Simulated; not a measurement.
# Pd2Co2O4, PBE +U: a self-consistent calculation at fixed positions

Program: an electronic-structure code (development build), plane waves with its own PAW datasets. The cell matches entry 4515175 of the Crystallography Open Database, at 1.022 times its volume per atom.

## Input

Lengths are in Å, energies in eV and positions fractional. Keys for the starting density, mixing and convergence are left out.

```yaml
crystal:
  lattice:
    - [1.43274465, 0.82719474, 6.00292309]
    - [-2.86548929, 1.65438949, 12.00584618]
    - [0.0, -1.65438949, 6.00292309]
  atoms:
    - { symbol: Pd, position: [0.0, 0.0, 0.0], spin: 1.0 }
    - { symbol: Pd, position: [0.0, 0.5, 0.0], spin: -1.0 }
    - { symbol: Co, position: [0.5, 0.25, 0.5], spin: 3.0 }
    - { symbol: Co, position: [0.5, 0.75, 0.5], spin: -3.0 }
    - { symbol: O, position: [0.11215, 0.056075, 0.11215], spin: 0.0 }
    - { symbol: O, position: [0.11215, 0.556075, 0.11215], spin: 0.0 }
    - { symbol: O, position: [0.88785, 0.443925, 0.88785], spin: 0.0 }
    - { symbol: O, position: [0.88785, 0.943925, 0.88785], spin: 0.0 }
kpoints:
  mp_grid: { grid: [7, 4, 7], shift: [0.0, 0.5, 0.0] }
magnetization:
  spin_polarized: true
scf:
  occupations: { method: fermi_dirac, width: 0.0903 }
hamiltonian:
  pseudopotentials: { kind: paw }
  xc: pbe
  hubbard:
    projectors: all-electron-ortho-atomic
    sites:
      - { species: Co, l: d, u_eff: 3.11 }
      - { species: Pd, l: d, u_eff: 2.95 }
total_charge: -1
basis:
  ecutwfc: 420
```

## Result

- Free energy: -26445.2648 eV per cell, -3305.6581 eV per atom (its zero depends on the PAW datasets)
- Energy extrapolated to zero smearing: -26445.2498 eV per cell
- Valence electrons: 95
- k-points at the start of the run: 56
- Spin: collinear
- Total spin moment of the cell: about -1.0 μB

Electrons near each atom are the smooth valence density's integral over a sphere (radii in Å: Pd 1.40, Co 1.39, O 0.95). The spheres may overlap, only waves up to 11 Å⁻¹ are summed, and the values aren't ionic charges. The spin moments are the program's own, from other spheres that don't overlap.

| Atom | Electrons | Spin moment, μB |
|---|---|---|
| Pd 1 | 17.53 | -0.32 |
| Pd 2 | 17.53 | -0.32 |
| Co 3 | 17.88 | -0.17 |
| Co 4 | 17.88 | -0.17 |
| O 5 | 5.76 | 0.01 |
| O 6 | 5.76 | 0.01 |
| O 7 | 5.76 | 0.01 |
| O 8 | 5.76 | 0.01 |

Long-wave Fourier components of the smooth valence density, as its integral over the cell times exp(-iG·r), in electrons:

| h k l | d, Å | Re | Im |
|---|---|---|---|
| 1 2 1 | 6.003 | -10.5 | 0.00 |
| 2 4 2 | 3.002 | 40.3 | 0.00 |
| 0 2 0 | 2.458 | 8.43 | 0.00 |
| 0 0 1 | 2.458 | 8.45 | 0.00 |
| 1 0 0 | 2.458 | 8.45 | 0.00 |
| 1 0 1 | 2.392 | 43.1 | 0.00 |
| 0 2 1 | 2.392 | 43.1 | 0.00 |
| 1 2 0 | 2.392 | 43.1 | 0.00 |
| 1 4 1 | 2.173 | 24.5 | 0.00 |
| 1 2 2 | 2.173 | 24.6 | 0.00 |
| 2 2 1 | 2.173 | 24.6 | 0.00 |
| 2 2 2 | 2.043 | -15.6 | 0.00 |
| 1 4 2 | 2.043 | -15.6 | 0.00 |
| 2 4 1 | 2.043 | -15.6 | 0.00 |

This state isn't known to be the ground state.
